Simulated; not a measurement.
# Ni2Te2, a composed functional: a self-consistent calculation at fixed positions

Program: an electronic-structure code (development build), plane waves with its own PAW datasets. The cell is a known structure type with other elements put in, at an estimated volume. It was generated, and needn't be a real material.

## Input

Lengths are in Å, energies in eV and positions fractional. Keys for the starting density, mixing and convergence are left out.

```yaml
crystal:
  lattice:
    - [1.935321, 3.35207, 0.0]
    - [-1.935321, 3.35207, 0.0]
    - [0.0, 0.0, 5.338817]
  atoms:
    - { symbol: Ni, position: [0.0, 0.0, 0.0], spin: 2.0 }
    - { symbol: Ni, position: [0.0, 0.0, 0.5], spin: -2.0 }
    - { symbol: Te, position: [0.33333, 0.33334, 0.25], spin: 0.0 }
    - { symbol: Te, position: [0.66666, 0.66667, 0.75], spin: 0.0 }
kpoints:
  mp_grid: { grid: [5, 5, 4], shift: [0, 0, 0] }
magnetization:
  spin_polarized: true
scf:
  occupations: { method: cold, width: 0.1066 }
hamiltonian:
  pseudopotentials: { kind: paw }
  xc: { exchange: pbesol, correlation: pbesol, exx: { coeff: 0.233 } }
basis:
  ecutwfc: 420
```

## Result

- Free energy: -25476.8275 eV per cell, -6369.2069 eV per atom (its zero depends on the PAW datasets)
- Energy extrapolated to zero smearing: -25476.8275 eV per cell
- Valence electrons: 68
- k-points at the start of the run: 17
- Spin: collinear
- Total spin moment of the cell: about 0.1 μB

Electrons near each atom are the smooth valence density's integral over a sphere (radii in Å: Ni 1.38, Te 1.40). The spheres may overlap, only waves up to 11 Å⁻¹ are summed, and the values aren't ionic charges. The spin moments are the program's own, from other spheres that don't overlap.

| Atom | Electrons | Spin moment, μB |
|---|---|---|
| Ni 1 | 17.87 | 0.94 |
| Ni 2 | 17.89 | -0.84 |
| Te 3 | 14.35 | 0.01 |
| Te 4 | 14.35 | 0.01 |

Long-wave Fourier components of the smooth valence density, as its integral over the cell times exp(-iG·r), in electrons:

| h k l | d, Å | Re | Im |
|---|---|---|---|
| 0 1 0 | 3.352 | 18.4 | 0.00 |
| 1 1 0 | 3.352 | 18.4 | 0.00 |
| 1 0 0 | 3.352 | 18.4 | 0.00 |
| 0 1 1 | 2.839 | -15.5 | 0.00 |
| 0 1 -1 | 2.839 | 15.4 | 0.00 |
| 1 1 1 | 2.839 | 15.5 | 0.00 |
| 1 1 -1 | 2.839 | -15.5 | 0.00 |
| 1 0 1 | 2.839 | -15.5 | 0.00 |
| 1 0 -1 | 2.839 | 15.5 | 0.00 |
| 0 0 2 | 2.669 | 8.89 | 0.00 |
| 0 1 2 | 2.088 | 28.0 | 0.00 |
| 0 1 -2 | 2.088 | 28.0 | 0.00 |
| 1 1 2 | 2.088 | 28.0 | 0.00 |
| 1 1 -2 | 2.088 | 28.0 | 0.00 |

This state isn't known to be the ground state.
